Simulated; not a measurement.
# DyCl2, r2SCAN +U with spin-orbit coupling: a self-consistent calculation at fixed positions

Program: an electronic-structure code (development build), plane waves with its own PAW datasets. The cell is a known structure type with other elements put in, at an estimated volume, with no exact symmetry. It was generated, and needn't be a real material.

## Input

Lengths are in Å, energies in eV and positions fractional. Keys for the starting density, mixing and convergence are left out.

```yaml
crystal:
  lattice:
    - [0.0, 3.3974899, 3.3974899]
    - [3.3974899, 0.0, 3.3974899]
    - [3.3974899, 3.3974899, 0.0]
  atoms:
    - { symbol: Dy, position: [0.992622665, 0.013541593, 0.004255655] }
    - { symbol: Cl, position: [0.260304796, 0.218089585, 0.252993103] }
    - { symbol: Cl, position: [0.77693298, 0.748819245, 0.760618851] }
kpoints:
  mp_grid: { grid: [5, 5, 5], shift: [0.0, 0.0, 0.0] }
magnetization:
  noncollinear: true
  spin_orbit: true
scf:
  occupations: { method: fermi_dirac, width: 0.019 }
hamiltonian:
  pseudopotentials: { kind: paw_fr }
  xc: r2scan
  hubbard:
    projectors: all-electron-ortho-atomic
    sites: [{ species: Dy, l: f, u_eff: 6.46 }]
basis:
  ecutwfc: 500
```

## Result

- Free energy: -12766.8660 eV per cell, -4255.6220 eV per atom (its zero depends on the PAW datasets)
- Energy extrapolated to zero smearing: -12766.8660 eV per cell
- Valence electrons: 34
- k-points at the start of the run: 63
- Spin: spinor wavefunctions, with every site's spin moment under 0.01 μB

Electrons near each atom are the smooth valence density's integral over a sphere (radii in Å: Dy 1.40, Cl 1.28). The spheres may overlap, only waves up to 11 Å⁻¹ are summed, and the values aren't ionic charges.

| Atom | Electrons |
|---|---|
| Dy 1 | 17.88 |
| Cl 2 | 6.29 |
| Cl 3 | 6.29 |

Eigenvalues of the Hubbard occupation matrices (spin and orbital together):

- Dy 1 4f: 0.00 0.00 0.01 0.01 1.00 1.00 1.00 1.00 1.00 1.00 1.00 1.00 1.00 1.00

Long-wave Fourier components of the smooth valence density, as the integral over the cell of the density times exp(-iG·r), in electrons:

| h k l | d, Å | Re | Im |
|---|---|---|---|
| 0 0 1 | 3.923 | 15.1 | -0.41 |
| 0 1 0 | 3.923 | 15.8 | -1.17 |
| 1 0 0 | 3.923 | 15.4 | 0.63 |
| 1 1 1 | 3.923 | 13.2 | -0.88 |
| 0 1 1 | 3.397 | 5.50 | -2.07 |
| 1 0 1 | 3.397 | 5.64 | 1.61 |
| 1 1 0 | 3.397 | 5.59 | -0.43 |
| 0 1 -1 | 2.402 | 15.4 | 0.06 |
| 1 0 -1 | 2.402 | 15.5 | 0.44 |
| 1 1 2 | 2.402 | 15.3 | -1.45 |
| 1 2 1 | 2.402 | 15.2 | -1.40 |
| 1 -1 0 | 2.402 | 15.3 | 0.38 |
| 2 1 1 | 2.402 | 15.3 | -1.00 |
| 1 1 -1 | 2.049 | 9.50 | -0.10 |

A later search on this cell and these settings reached a state 1516 meV per atom lower, so the state above isn't the ground state. An open f shell has many self-consistent states, and a run often ends in a higher one.
